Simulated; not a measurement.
# Cs2BrF6, PBE: a self-consistent calculation at fixed positions

Program: an electronic-structure code (development build), plane waves with its own PAW datasets. The cell is a known structure type with other elements put in, at an estimated volume. It was generated, and needn't be a real material.

## Input

Lengths are in Å, energies in eV and positions fractional. Keys for the starting density, mixing and convergence are left out.

```yaml
crystal:
  lattice:
    - [0.0, 4.445431, 4.445431]
    - [4.445431, 0.0, 4.445431]
    - [4.445431, 4.445431, 0.0]
  atoms:
    - { symbol: Cs, position: [0.25, 0.25, 0.25] }
    - { symbol: Cs, position: [0.75, 0.75, 0.75] }
    - { symbol: Br, position: [0.0, 0.0, 0.0] }
    - { symbol: F, position: [0.795, 0.205, 0.205] }
    - { symbol: F, position: [0.205, 0.795, 0.205] }
    - { symbol: F, position: [0.205, 0.795, 0.795] }
    - { symbol: F, position: [0.795, 0.205, 0.795] }
    - { symbol: F, position: [0.205, 0.205, 0.795] }
    - { symbol: F, position: [0.795, 0.795, 0.205] }
kpoints:
  mp_grid: { grid: [4, 4, 4], shift: [0.0, 0.0, 0.0] }
magnetization:
  spin_polarized: false
scf:
  occupations: { method: fermi_dirac }
  lower_state_search: "off"
hamiltonian:
  pseudopotentials: { kind: paw }
  xc: pbe
basis:
  ecutwfc: 420
```

## Result

- Free energy: -18970.4925 eV per cell, -2107.8325 eV per atom (its zero depends on the PAW datasets)
- Energy extrapolated to zero smearing: -18970.4008 eV per cell
- Valence electrons: 67
- k-points at the start of the run: 8
- Spin: not polarised

Electrons near each atom are the smooth valence density's integral over a sphere (radii in Å: Cs 1.40, Br 1.40, F 0.96). The spheres may overlap, only waves up to 11 Å⁻¹ are summed, and the values aren't ionic charges.

| Atom | Electrons |
|---|---|
| Cs 1 | 6.70 |
| Cs 2 | 6.70 |
| Br 3 | 8.16 |
| F 4 | 6.75 |
| F 5 | 6.75 |
| F 6 | 6.75 |
| F 7 | 6.75 |
| F 8 | 6.75 |
| F 9 | 6.75 |

Long-wave Fourier components of the smooth valence density, as its integral over the cell times exp(-iG·r), in electrons:

| h k l | d, Å | Re | Im |
|---|---|---|---|
| 0 0 1 | 5.133 | 15.5 | 0.00 |
| 0 1 0 | 5.133 | 15.5 | 0.00 |
| 1 0 0 | 5.133 | 15.5 | 0.00 |
| 1 1 1 | 5.133 | 15.5 | 0.00 |
| 0 1 1 | 4.445 | 8.32 | 0.00 |
| 1 0 1 | 4.445 | 8.32 | 0.00 |
| 1 1 0 | 4.445 | 8.32 | 0.00 |
| 0 1 -1 | 3.143 | 1.56 | 0.00 |
| 1 0 -1 | 3.143 | 1.56 | 0.00 |
| 1 1 2 | 3.143 | 1.56 | 0.00 |
| 1 2 1 | 3.143 | 1.56 | 0.00 |
| 1 -1 0 | 3.143 | 1.56 | 0.00 |
| 2 1 1 | 3.143 | 1.56 | 0.00 |
| 0 0 2 | 2.567 | -27.5 | 0.00 |

This state isn't known to be the ground state.
